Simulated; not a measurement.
# Bi2YIO4, PBE: a self-consistent calculation at fixed positions

Program: an electronic-structure code (development build), plane waves with its own PAW datasets. The cell is strained, with displaced atoms. It was generated, and needn't be a real material.

## Input

Lengths are in Å, energies in eV and positions fractional. Keys for the starting density, mixing and convergence are left out.

```yaml
crystal:
  lattice:
    - [3.905751, 0.00992, -0.009359]
    - [0.00992, 3.926753, -0.006726]
    - [-0.022936, -0.016484, 9.585736]
  atoms:
    - { symbol: Bi, position: [0.481211, 0.466041, 0.731703] }
    - { symbol: Bi, position: [0.468641, 0.459386, 0.287722] }
    - { symbol: "Y", position: [0.940834, 0.968778, 0.031086] }
    - { symbol: I, position: [0.991352, 0.962339, 0.519948] }
    - { symbol: O, position: [0.512059, 0.96878, 0.851743] }
    - { symbol: O, position: [0.044087, 0.487314, 0.836525] }
    - { symbol: O, position: [0.492215, 0.019, 0.139637] }
    - { symbol: O, position: [0.054895, 0.424797, 0.159544] }
kpoints:
  mp_grid: { grid: [5, 5, 2], shift: [0.5, 0.5, 0.0] }
magnetization:
  spin_polarized: false
scf:
  occupations: { method: fermi_dirac }
  lower_state_search: "off"
hamiltonian:
  pseudopotentials: { kind: paw }
  xc: pbe
basis:
  ecutwfc: 420
```

## Result

- Free energy: -38427.4851 eV per cell, -4803.4356 eV per atom (its zero depends on the PAW datasets)
- Energy extrapolated to zero smearing: -38427.4844 eV per cell
- Valence electrons: 82
- k-points at the start of the run: 26
- Spin: not polarised

Electrons near each atom are the smooth valence density's integral over a sphere (radii in Å: Bi 1.40, Y 1.40, I 1.40, O 0.95). The spheres may overlap, only waves up to 11 Å⁻¹ are summed, and the values aren't ionic charges.

| Atom | Electrons |
|---|---|
| Bi 1 | 12.89 |
| Bi 2 | 12.74 |
| Y 3 | 8.99 |
| I 4 | 15.13 |
| O 5 | 5.62 |
| O 6 | 5.68 |
| O 7 | 5.71 |
| O 8 | 5.73 |

Long-wave Fourier components of the smooth valence density, as the integral over the cell of the density times exp(-iG·r), in electrons:

| h k l | d, Å | Re | Im |
|---|---|---|---|
| 0 0 1 | 9.586 | 2.55 | 0.76 |
| 0 0 2 | 4.793 | -7.83 | -3.96 |
| 0 1 0 | 3.927 | -0.05 | -2.72 |
| 1 0 0 | 3.906 | -1.30 | -2.93 |
| 0 1 -1 | 3.638 | 2.51 | -1.45 |
| 0 1 1 | 3.629 | -3.95 | -2.45 |
| 1 0 -1 | 3.623 | -2.59 | 0.59 |
| 1 0 1 | 3.611 | -4.66 | 0.53 |
| 0 0 3 | 3.195 | -14.9 | -1.83 |
| 0 1 -2 | 3.042 | 32.1 | 14.2 |
| 1 0 -2 | 3.035 | 26.8 | 11.6 |
| 0 1 2 | 3.032 | 29.0 | 0.95 |
| 1 0 2 | 3.021 | 27.7 | -0.30 |
| 1 1 0 | 2.776 | 9.36 | 10.8 |

This state isn't known to be the ground state.
